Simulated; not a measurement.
# CsInP2S7Se, PBE: a self-consistent calculation at fixed positions

Program: an electronic-structure code (development build), plane waves with its own PAW datasets. The cell is a crystal's, with a point defect. It was generated, and needn't be a real material.

## Input

Lengths are in Å, energies in eV and positions fractional. Keys for the starting density, mixing and convergence are left out.

```yaml
crystal:
  lattice:
    - [4.59082, 5.0942, 0.031868]
    - [4.547409, -5.055152, -0.029318]
    - [0.944656, -0.038845, -7.085469]
  atoms:
    - { symbol: Cs, position: [0.898123, 0.097152, 0.998788] }
    - { symbol: In, position: [0.4712, 0.504516, 0.479123] }
    - { symbol: P, position: [0.927819, 0.667301, 0.578975] }
    - { symbol: P, position: [0.341075, 0.050576, 0.409099] }
    - { symbol: S, position: [0.695356, 0.646602, 0.760393] }
    - { symbol: S, position: [0.350962, 0.32206, 0.236464] }
    - { symbol: S, position: [0.830773, 0.534379, 0.34362] }
    - { symbol: S, position: [0.482255, 0.163275, 0.658295] }
    - { symbol: S, position: [0.15606, 0.546116, 0.724107] }
    - { symbol: S, position: [0.444694, 0.827598, 0.286986] }
    - { symbol: S, position: [0.008792, 0.989401, 0.499267] }
    - { symbol: Se, position: [0.372006, 0.771546, 0.901077] }
kpoints:
  mp_grid: { grid: [3, 3, 3], shift: [0.5, 0.0, 0.0] }
magnetization:
  spin_polarized: false
scf:
  occupations: { method: fermi_dirac }
  lower_state_search: "off"
hamiltonian:
  pseudopotentials: { kind: paw }
  xc: pbe
basis:
  ecutwfc: 420
```

## Result

- Free energy: -24566.2121 eV per cell, -2047.1843 eV per atom (its zero depends on the PAW datasets)
- Energy extrapolated to zero smearing: -24566.1634 eV per cell
- Valence electrons: 90
- k-points at the start of the run: 14
- Spin: not polarised

Electrons near each atom are the smooth valence density's integral over a sphere (radii in Å: Cs 1.40, In 1.40, P 1.39, S 1.32, Se 1.40). The spheres may overlap, only waves up to 11 Å⁻¹ are summed, and the values aren't ionic charges.

| Atom | Electrons |
|---|---|
| Cs 1 | 6.67 |
| In 2 | 11.57 |
| P 3 | 5.36 |
| P 4 | 5.08 |
| S 5 | 5.53 |
| S 6 | 5.42 |
| S 7 | 5.38 |
| S 8 | 5.26 |
| S 9 | 5.31 |
| S 10 | 5.50 |
| S 11 | 5.30 |
| Se 12 | 14.77 |

Long-wave Fourier components of the smooth valence density, as its integral over the cell times exp(-iG·r), in electrons:

| h k l | d, Å | Re | Im |
|---|---|---|---|
| 0 0 1 | 7.085 | -11.3 | 7.00 |
| 1 0 0 | 6.792 | -18.5 | -11.6 |
| 0 1 0 | 6.724 | -6.98 | 15.5 |
| 0 1 1 | 5.158 | 1.13 | 4.48 |
| 1 0 1 | 5.142 | 4.30 | -2.28 |
| 1 -1 0 | 5.074 | 3.01 | 3.82 |
| 1 0 -1 | 4.695 | 1.35 | -2.74 |
| 0 1 -1 | 4.638 | 21.7 | 7.19 |
| 1 1 0 | 4.529 | 11.1 | -8.64 |
| 1 -1 -1 | 4.149 | -12.0 | 24.3 |
| 1 -1 1 | 4.102 | -19.6 | 9.05 |
| 1 1 1 | 4.067 | 3.57 | -6.29 |
| 1 1 -1 | 3.606 | 4.36 | -11.1 |
| 0 0 2 | 3.543 | 6.20 | 14.1 |

This state isn't known to be the ground state.
